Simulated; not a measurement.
# CdNi3N, HSE06: a self-consistent calculation at fixed positions

Program: an electronic-structure code (development build), plane waves with its own PAW datasets. The cell matches entry 1563188 of the Crystallography Open Database, at 0.991 times its volume per atom.

## Input

Lengths are in Å, energies in eV and positions fractional. Keys for the starting density, mixing and convergence are left out.

```yaml
crystal:
  lattice:
    - [3.83691332, 0.0, 0.0]
    - [0.0, 3.83691332, 0.0]
    - [0.0, 0.0, 3.83691332]
  atoms:
    - { symbol: Cd, position: [0.0, 0.0, 0.0] }
    - { symbol: Ni, position: [0.0, 0.5, 0.5], spin: 2.0 }
    - { symbol: Ni, position: [0.5, 0.0, 0.5], spin: 2.0 }
    - { symbol: Ni, position: [0.5, 0.5, 0.0], spin: 2.0 }
    - { symbol: "N", position: [0.5, 0.5, 0.5] }
kpoints:
  mp_grid: { grid: [5, 5, 5], shift: [0, 0, 0] }
magnetization:
  spin_polarized: true
scf:
  occupations: { method: fermi_dirac }
hamiltonian:
  pseudopotentials: { kind: paw }
  xc: hse06
basis:
  ecutwfc: 420
```

## Result

- Free energy: -26155.6175 eV per cell, -5231.1235 eV per atom (its zero depends on the PAW datasets)
- Energy extrapolated to zero smearing: -26155.6017 eV per cell
- Valence electrons: 79
- k-points at the start of the run: 10
- Spin: collinear
- Total spin moment of the cell: about 1.1 μB

Electrons near each atom are the smooth valence density's integral over a sphere (radii in Å: Cd 1.40, Ni 1.38, N 1.02). The spheres may overlap, only waves up to 11 Å⁻¹ are summed, and the values aren't ionic charges. The spin moments are the program's own, from other spheres that don't overlap.

| Atom | Electrons | Spin moment, μB |
|---|---|---|
| Cd 1 | 19.00 | -0.04 |
| Ni 2 | 18.20 | 0.47 |
| Ni 3 | 18.20 | 0.47 |
| Ni 4 | 18.20 | 0.47 |
| N 5 | 5.11 | -0.19 |

Long-wave Fourier components of the smooth valence density, as its integral over the cell times exp(-iG·r), in electrons:

| h k l | d, Å | Re | Im |
|---|---|---|---|
| 0 0 1 | 3.837 | -3.48 | 0.00 |
| 0 1 0 | 3.837 | -3.48 | 0.00 |
| 1 0 0 | 3.837 | -3.48 | 0.00 |
| 0 1 1 | 2.713 | 2.57 | 0.00 |
| 0 1 -1 | 2.713 | 2.57 | 0.00 |
| 1 0 1 | 2.713 | 2.57 | 0.00 |
| 1 0 -1 | 2.713 | 2.57 | 0.00 |
| 1 1 0 | 2.713 | 2.57 | 0.00 |
| 1 -1 0 | 2.713 | 2.57 | 0.00 |
| 1 1 1 | 2.215 | 42.1 | 0.00 |
| 1 1 -1 | 2.215 | 42.1 | 0.00 |
| 1 -1 1 | 2.215 | 42.1 | 0.00 |
| 1 -1 -1 | 2.215 | 42.1 | 0.00 |
| 0 0 2 | 1.919 | 41.1 | 0.00 |

This state isn't known to be the ground state.
